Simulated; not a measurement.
# Mn3Ru3Bi3, r2SCAN: a self-consistent calculation at fixed positions

Program: an electronic-structure code (development build), plane waves with its own PAW datasets. The cell is a known structure type with other elements put in, at an estimated volume. It was generated, and needn't be a real material.

## Input

Lengths are in Å, energies in eV and positions fractional. Keys for the starting density, mixing and convergence are left out.

```yaml
crystal:
  lattice:
    - [7.047584, 0.0, 0.0]
    - [-3.523792, 6.10339, 0.0]
    - [0.0, 0.0, 4.038063]
  atoms:
    - { symbol: Mn, position: [0.58, 0.0, 0.5] }
    - { symbol: Mn, position: [0.42, 0.42, 0.5] }
    - { symbol: Mn, position: [0.0, 0.58, 0.5] }
    - { symbol: Ru, position: [0.255, 0.0, 0.0] }
    - { symbol: Ru, position: [0.745, 0.745, 0.0] }
    - { symbol: Ru, position: [0.0, 0.255, 0.0] }
    - { symbol: Bi, position: [0.0, 0.0, 0.5] }
    - { symbol: Bi, position: [0.3333, 0.6667, 0.0] }
    - { symbol: Bi, position: [0.6667, 0.3333, 0.0] }
kpoints:
  mp_grid: { grid: [3, 3, 5], shift: [0.0, 0.0, 0.5] }
magnetization:
  spin_polarized: false
scf:
  occupations: { method: gaussian, width: 0.0324 }
  lower_state_search: "off"
hamiltonian:
  pseudopotentials: { kind: paw }
  xc: r2scan
basis:
  ecutwfc: 500
```

## Result

- Free energy: -66605.3965 eV per cell, -7400.5996 eV per atom (its zero depends on the PAW datasets)
- Energy extrapolated to zero smearing: -66605.3943 eV per cell
- Valence electrons: 138
- k-points at the start of the run: 12
- Spin: not polarised

Electrons near each atom are the smooth valence density's integral over a sphere (radii in Å: Mn 1.40, Ru 1.40, Bi 1.40). The spheres may overlap, only waves up to 11 Å⁻¹ are summed, and the values aren't ionic charges.

| Atom | Electrons |
|---|---|
| Mn 1 | 14.06 |
| Mn 2 | 14.06 |
| Mn 3 | 14.06 |
| Ru 4 | 15.10 |
| Ru 5 | 15.10 |
| Ru 6 | 15.10 |
| Bi 7 | 13.11 |
| Bi 8 | 13.05 |
| Bi 9 | 13.05 |

Long-wave Fourier components of the smooth valence density, as its integral over the cell times exp(-iG·r), in electrons:

| h k l | d, Å | Re | Im |
|---|---|---|---|
| 0 1 0 | 6.103 | 2.98 | 0.00 |
| 1 0 0 | 6.103 | 2.98 | 0.00 |
| 1 -1 0 | 6.103 | 2.96 | 0.00 |
| 0 0 1 | 4.038 | 10.1 | 0.00 |
| 1 1 0 | 3.524 | 1.98 | -2.26 |
| 2 -1 0 | 3.524 | 1.98 | 2.26 |
| 1 -2 0 | 3.524 | 1.98 | -2.26 |
| 0 1 1 | 3.368 | 0.58 | 0.00 |
| 0 1 -1 | 3.368 | 0.58 | 0.00 |
| 1 0 1 | 3.368 | 0.58 | 0.00 |
| 1 0 -1 | 3.368 | 0.58 | 0.00 |
| 1 -1 1 | 3.368 | 0.57 | 0.00 |
| 1 -1 -1 | 3.368 | 0.57 | 0.00 |
| 0 2 0 | 3.052 | 11.9 | 0.00 |

This state isn't known to be the ground state.
